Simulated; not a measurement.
# Fe2O4Tl2, PBEsol: a self-consistent calculation at fixed positions

Program: an electronic-structure code (development build), plane waves with its own PAW datasets. The cell is strained, with displaced atoms. It was generated, and needn't be a real material.

## Input

Lengths are in Å, energies in eV and positions fractional. Keys for the starting density, mixing and convergence are left out.

```yaml
crystal:
  lattice:
    - [5.423976, -0.017569, -0.011167]
    - [-2.727203, 4.696849, -0.008838]
    - [0.000341, -3.139992, 4.751233]
  atoms:
    - { symbol: Fe, position: [0.371297, 0.743305, 0.112757] }
    - { symbol: Fe, position: [0.627759, 0.262585, 0.884018] }
    - { symbol: O, position: [0.49776, 0.994991, 0.495855] }
    - { symbol: O, position: [0.510681, 0.013122, 0.005778] }
    - { symbol: O, position: [0.000379, 0.49592, 0.001046] }
    - { symbol: O, position: [0.501323, 0.497886, 0.992192] }
    - { symbol: Tl, position: [0.127844, 0.242472, 0.366017] }
    - { symbol: Tl, position: [0.874091, 0.747113, 0.62822] }
kpoints:
  mp_grid: { grid: [4, 5, 4], shift: [0.5, 0.5, 0.0] }
magnetization:
  spin_polarized: false
scf:
  occupations: { method: fermi_dirac, width: 0.0829 }
  lower_state_search: "off"
hamiltonian:
  pseudopotentials: { kind: paw }
  xc: pbesol
basis:
  ecutwfc: 420
```

## Result

- Free energy: -33727.8575 eV per cell, -4215.9822 eV per atom (its zero depends on the PAW datasets)
- Energy extrapolated to zero smearing: -33727.7849 eV per cell
- Valence electrons: 82
- k-points at the start of the run: 40
- Spin: not polarised

Electrons near each atom are the smooth valence density's integral over a sphere (radii in Å: Fe 1.40, O 0.95, Tl 1.40). The spheres may overlap, only waves up to 11 Å⁻¹ are summed, and the values aren't ionic charges.

| Atom | Electrons |
|---|---|
| Fe 1 | 18.38 |
| Fe 2 | 18.62 |
| O 3 | 5.62 |
| O 4 | 5.82 |
| O 5 | 5.85 |
| O 6 | 5.86 |
| Tl 7 | 11.14 |
| Tl 8 | 11.14 |

Long-wave Fourier components of the smooth valence density, as its integral over the cell times exp(-iG·r), in electrons:

| h k l | d, Å | Re | Im |
|---|---|---|---|
| 0 0 1 | 4.742 | 17.9 | -0.14 |
| 1 -1 0 | 4.470 | -15.1 | -0.87 |
| 0 1 -1 | 4.461 | -15.8 | 0.49 |
| 1 0 0 | 4.438 | -16.0 | 0.17 |
| 1 -1 1 | 3.925 | -0.44 | 0.44 |
| 1 0 -1 | 3.923 | -0.28 | 0.39 |
| 0 1 0 | 3.903 | -1.27 | -0.41 |
| 0 1 -2 | 2.842 | -34.7 | 0.96 |
| 1 -1 -1 | 2.838 | -34.7 | -0.13 |
| 1 0 1 | 2.823 | -34.5 | -0.04 |
| 1 -2 1 | 2.716 | 33.6 | -0.24 |
| 2 -1 0 | 2.712 | 33.5 | 0.00 |
| 1 1 -1 | 2.700 | 33.4 | -0.20 |
| 1 0 -2 | 2.438 | -3.41 | 0.70 |

This state isn't known to be the ground state.
